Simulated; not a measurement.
# Gd4Si4, PBE +U with spin-orbit coupling: a self-consistent calculation at fixed positions

Program: an electronic-structure code (development build), plane waves with its own PAW datasets. The cell matches entry 9007791 of the Crystallography Open Database, at 0.990 times its volume per atom.

## Input

Lengths are in Å, energies in eV and positions fractional. Keys for the starting density, mixing and convergence are left out.

```yaml
crystal:
  lattice:
    - [7.94592525, 0.0, 0.0]
    - [0.0, 3.84489899, 0.0]
    - [0.0, 0.0, 5.73346393]
  atoms:
    - { symbol: Gd, position: [0.1791, 0.25, 0.3857], spin: 7, spin_axis: [0.32209, 0.33232, 0.88647] }
    - { symbol: Gd, position: [0.3209, 0.75, 0.8857], spin: 7, spin_axis: [0.4409, -0.88158, 0.16861] }
    - { symbol: Gd, position: [0.6791, 0.25, 0.1143], spin: 7, spin_axis: [0.66985, 0.36115, 0.64875] }
    - { symbol: Gd, position: [0.8209, 0.75, 0.6143], spin: 7, spin_axis: [-0.35325, -0.86946, -0.34532] }
    - { symbol: Si, position: [0.5371, 0.25, 0.6269] }
    - { symbol: Si, position: [0.9629, 0.75, 0.1269] }
    - { symbol: Si, position: [0.0371, 0.25, 0.8731] }
    - { symbol: Si, position: [0.4629, 0.75, 0.3731] }
kpoints:
  mp_grid: { grid: [3, 5, 3], shift: [0.0, 0.5, 0.0] }
magnetization:
  noncollinear: true
  spin_orbit: true
scf:
  occupations: { method: fermi_dirac }
hamiltonian:
  pseudopotentials: { kind: paw_fr }
  xc: pbe
  hubbard:
    projectors: all-electron-ortho-atomic
    sites: [{ species: Gd, l: f, u_eff: 7.3 }]
basis:
  ecutwfc: 420
```

## Result

- Free energy: -39918.5421 eV per cell, -4989.8178 eV per atom (its zero depends on the PAW datasets)
- Energy extrapolated to zero smearing: -39918.4709 eV per cell
- Valence electrons: 88
- k-points at the start of the run: 45
- Spin: spinor wavefunctions
- Total spin moment of the cell: about (10.4, -21.6, 16.5) μB

Electrons near each atom are the smooth valence density's integral over a sphere (radii in Å: Gd 1.40, Si 1.40). The spheres may overlap, only waves up to 11 Å⁻¹ are summed, and the values aren't ionic charges. The spin moments are the program's own, under a smooth weight round each atom that overlaps its neighbours', so an atom can show some of a neighbour's spin and they needn't add up to the total.

| Atom | Electrons | Spin moment (x, y, z), μB |
|---|---|---|
| Gd 1 | 15.76 | 2.60, -4.77, 4.04 |
| Gd 2 | 15.76 | 2.54, -4.80, 4.04 |
| Gd 3 | 15.76 | 2.20, -5.28, 3.62 |
| Gd 4 | 15.76 | 2.29, -5.23, 3.63 |
| Si 5 | 3.46 | -0.01, 0.02, -0.01 |
| Si 6 | 3.46 | -0.01, 0.02, -0.01 |
| Si 7 | 3.46 | -0.01, 0.02, -0.01 |
| Si 8 | 3.46 | -0.01, 0.02, -0.01 |

Eigenvalues of the Hubbard occupation matrices (spin and orbital together):

- Gd 1 4f: 0.00 0.00 0.00 0.00 0.00 0.00 0.00 1.00 1.00 1.00 1.00 1.00 1.00 1.00
- Gd 2 4f: 0.00 0.00 0.00 0.00 0.00 0.00 0.00 1.00 1.00 1.00 1.00 1.00 1.00 1.00
- Gd 3 4f: 0.00 0.00 0.00 0.00 0.00 0.00 0.00 1.00 1.00 1.00 1.00 1.00 1.00 1.00
- Gd 4 4f: 0.00 0.00 0.00 0.00 0.00 0.00 0.00 1.00 1.00 1.00 1.00 1.00 1.00 1.00

Long-wave Fourier components of the smooth valence density, as its integral over the cell times exp(-iG·r), in electrons:

| h k l | d, Å | Re | Im |
|---|---|---|---|
| 1 0 1 | 4.649 | -11.5 | 0.00 |
| 1 0 -1 | 4.649 | -11.5 | 0.00 |
| 2 0 0 | 3.973 | -25.0 | 0.00 |
| 2 0 1 | 3.266 | -21.0 | 0.00 |
| 2 0 -1 | 3.266 | 21.0 | 0.00 |
| 0 1 1 | 3.193 | -24.9 | 0.00 |
| 0 1 -1 | 3.193 | 24.9 | 0.00 |
| 1 1 1 | 2.963 | 27.1 | 0.00 |
| 1 1 -1 | 2.963 | 27.1 | 0.00 |
| 1 -1 1 | 2.963 | -27.1 | 0.00 |
| 1 -1 -1 | 2.963 | -27.1 | 0.00 |
| 0 0 2 | 2.867 | 5.05 | 0.00 |
| 2 1 0 | 2.763 | -31.3 | 0.00 |
| 2 -1 0 | 2.763 | 31.3 | 0.00 |

This state isn't known to be the ground state.
